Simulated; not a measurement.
# Al4Ru4, r2SCAN: a self-consistent calculation at fixed positions

Program: an electronic-structure code (development build), plane waves with its own PAW datasets. The cell is a known structure type with other elements put in, then strained and with its atoms displaced. It was generated, and needn't be a real material.

## Input

Lengths are in Å, energies in eV and positions fractional. Keys for the starting density, mixing and convergence are left out.

```yaml
crystal:
  lattice:
    - [5.812518, -0.004999, -0.017159]
    - [-0.0026, 2.92457, -0.036695]
    - [-0.331619, -0.069357, 5.9393]
  atoms:
    - { symbol: Al, position: [0.315917, 0.207664, 0.907857] }
    - { symbol: Al, position: [0.645223, 0.785828, 0.101685] }
    - { symbol: Ru, position: [0.518424, 0.292656, 0.320852] }
    - { symbol: Ru, position: [0.529695, 0.660073, 0.675621] }
    - { symbol: Ru, position: [0.992991, 0.288919, 0.159838] }
    - { symbol: Ru, position: [0.994509, 0.706783, 0.822122] }
    - { symbol: Al, position: [0.851749, 0.235693, 0.560487] }
    - { symbol: Al, position: [0.193324, 0.672175, 0.460263] }
kpoints:
  mp_grid: { grid: [3, 6, 3], shift: [0.0, 0.0, 0.0] }
magnetization:
  spin_polarized: false
scf:
  occupations: { method: fermi_dirac, width: 0.0939 }
  lower_state_search: "off"
hamiltonian:
  pseudopotentials: { kind: paw }
  xc: r2scan
basis:
  ecutwfc: 500
```

## Result

- Free energy: -25721.7847 eV per cell, -3215.2231 eV per atom (its zero depends on the PAW datasets)
- Energy extrapolated to zero smearing: -25721.6950 eV per cell
- Valence electrons: 76
- k-points at the start of the run: 28
- Spin: not polarised

Electrons near each atom are the smooth valence density's integral over a sphere (radii in Å: Al 1.40, Ru 1.40). The spheres may overlap, only waves up to 11 Å⁻¹ are summed, and the values aren't ionic charges.

| Atom | Electrons |
|---|---|
| Al 1 | 3.03 |
| Al 2 | 3.58 |
| Ru 3 | 16.05 |
| Ru 4 | 15.83 |
| Ru 5 | 15.66 |
| Ru 6 | 15.95 |
| Al 7 | 3.39 |
| Al 8 | 3.05 |

Long-wave Fourier components of the smooth valence density, as its integral over the cell times exp(-iG·r), in electrons:

| h k l | d, Å | Re | Im |
|---|---|---|---|
| 0 0 1 | 5.937 | 0.77 | 0.77 |
| 1 0 0 | 5.803 | 0.14 | 4.77 |
| 1 0 -1 | 4.277 | 20.4 | -2.51 |
| 1 0 1 | 4.033 | 19.9 | 0.18 |
| 0 0 2 | 2.969 | -20.9 | -1.59 |
| 0 1 0 | 2.924 | -12.5 | -1.28 |
| 2 0 0 | 2.901 | 35.8 | -4.12 |
| 1 0 -2 | 2.708 | 0.15 | -1.22 |
| 2 0 -1 | 2.669 | 0.58 | 2.71 |
| 0 1 -1 | 2.649 | 29.0 | 1.78 |
| 1 -1 0 | 2.614 | 2.48 | -2.06 |
| 1 1 0 | 2.608 | 2.00 | -0.20 |
| 0 1 1 | 2.598 | -26.1 | -2.80 |
| 1 0 2 | 2.582 | 2.70 | -2.77 |

This state isn't known to be the ground state.
